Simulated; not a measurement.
# Ni2Si6P8Ce3Tl, PBE: a self-consistent calculation at fixed positions

Program: an electronic-structure code (development build), plane waves with its own PAW datasets. The cell is a stack of two films. It was generated, and needn't be a real material.

## Input

Lengths are in Å, energies in eV and positions fractional. Keys for the starting density, mixing and convergence are left out.

```yaml
crystal:
  lattice:
    - [5.028512, -0.064777, -0.115022]
    - [-0.064777, 5.048062, 0.016787]
    - [-0.362754, 0.052943, 15.474336]
  atoms:
    - { symbol: Ni, position: [0.435643, 0.518111, 0.122425] }
    - { symbol: Ni, position: [0.951474, 0.034713, 0.452693] }
    - { symbol: Si, position: [0.947991, 0.00414, 0.124652] }
    - { symbol: Si, position: [0.442309, 0.549097, 0.460219] }
    - { symbol: P, position: [0.186999, 0.772346, 0.203463] }
    - { symbol: P, position: [0.689103, 0.258593, 0.539236] }
    - { symbol: P, position: [0.189456, 0.28873, 0.045553] }
    - { symbol: P, position: [0.704498, 0.786611, 0.374604] }
    - { symbol: P, position: [0.671282, 0.296832, 0.197821] }
    - { symbol: P, position: [0.187388, 0.781253, 0.535926] }
    - { symbol: P, position: [0.697057, 0.765363, 0.038439] }
    - { symbol: P, position: [0.156637, 0.251429, 0.374594] }
    - { symbol: Si, position: [0.949036, 0.559047, 0.28932] }
    - { symbol: Si, position: [0.437653, 0.046565, 0.61941] }
    - { symbol: Si, position: [0.438792, 0.019403, 0.292125] }
    - { symbol: Si, position: [0.946328, 0.536673, 0.611833] }
    - { symbol: Ce, position: [0.837317, 0.620901, 0.889666] }
    - { symbol: Ce, position: [0.829389, 0.139684, 0.740253] }
    - { symbol: Ce, position: [0.324744, 0.108413, 0.892205] }
    - { symbol: Tl, position: [0.329901, 0.624777, 0.746084] }
kpoints:
  mp_grid: { grid: [4, 4, 2], shift: [0.0, 0.5, 0.5] }
magnetization:
  spin_polarized: false
scf:
  occupations: { method: gaussian, width: 0.0184 }
  lower_state_search: "off"
hamiltonian:
  pseudopotentials: { kind: paw }
  xc: pbe
basis:
  ecutwfc: 420
```

## Result

- Free energy: -52710.0792 eV per cell, -2635.5040 eV per atom (its zero depends on the PAW datasets)
- Energy extrapolated to zero smearing: -52710.0775 eV per cell
- Valence electrons: 149
- k-points at the start of the run: 16
- Spin: not polarised

Electrons near each atom are the smooth valence density's integral over a sphere (radii in Å: Ni 1.38, Si 1.40, P 1.39, Ce 1.40, Tl 1.40). The spheres may overlap, only waves up to 11 Å⁻¹ are summed, and the values aren't ionic charges.

| Atom | Electrons |
|---|---|
| Ni 1 | 18.50 |
| Ni 2 | 18.63 |
| Si 3 | 3.97 |
| Si 4 | 3.75 |
| P 5 | 5.26 |
| P 6 | 5.12 |
| P 7 | 4.90 |
| P 8 | 5.23 |
| P 9 | 5.08 |
| P 10 | 5.26 |
| P 11 | 4.79 |
| P 12 | 5.26 |
| Si 13 | 3.88 |
| Si 14 | 3.71 |
| Si 15 | 3.78 |
| Si 16 | 3.66 |
| Ce 17 | 9.48 |
| Ce 18 | 9.48 |
| Ce 19 | 9.43 |
| Tl 20 | 11.39 |

Long-wave Fourier components of the smooth valence density, as its integral over the cell times exp(-iG·r), in electrons:

| h k l | d, Å | Re | Im |
|---|---|---|---|
| 0 0 1 | 15.462 | 0.10 | -1.07 |
| 0 0 2 | 7.731 | 3.16 | 0.85 |
| 0 0 3 | 5.154 | -24.7 | -25.3 |
| 0 1 0 | 5.047 | -1.28 | 0.72 |
| 1 0 0 | 5.023 | 1.15 | -3.39 |
| 1 0 -1 | 4.844 | -20.9 | -11.8 |
| 0 1 1 | 4.806 | -24.0 | 8.23 |
| 0 1 -1 | 4.789 | -23.6 | 0.75 |
| 1 0 1 | 4.714 | -22.7 | -4.75 |
| 1 0 -2 | 4.304 | 19.2 | -15.8 |
| 0 1 2 | 4.237 | 14.5 | 18.5 |
| 0 1 -2 | 4.215 | 11.0 | -25.9 |
| 1 0 2 | 4.126 | 4.14 | 26.0 |
| 0 0 4 | 3.865 | -6.74 | 14.0 |

This state isn't known to be the ground state.
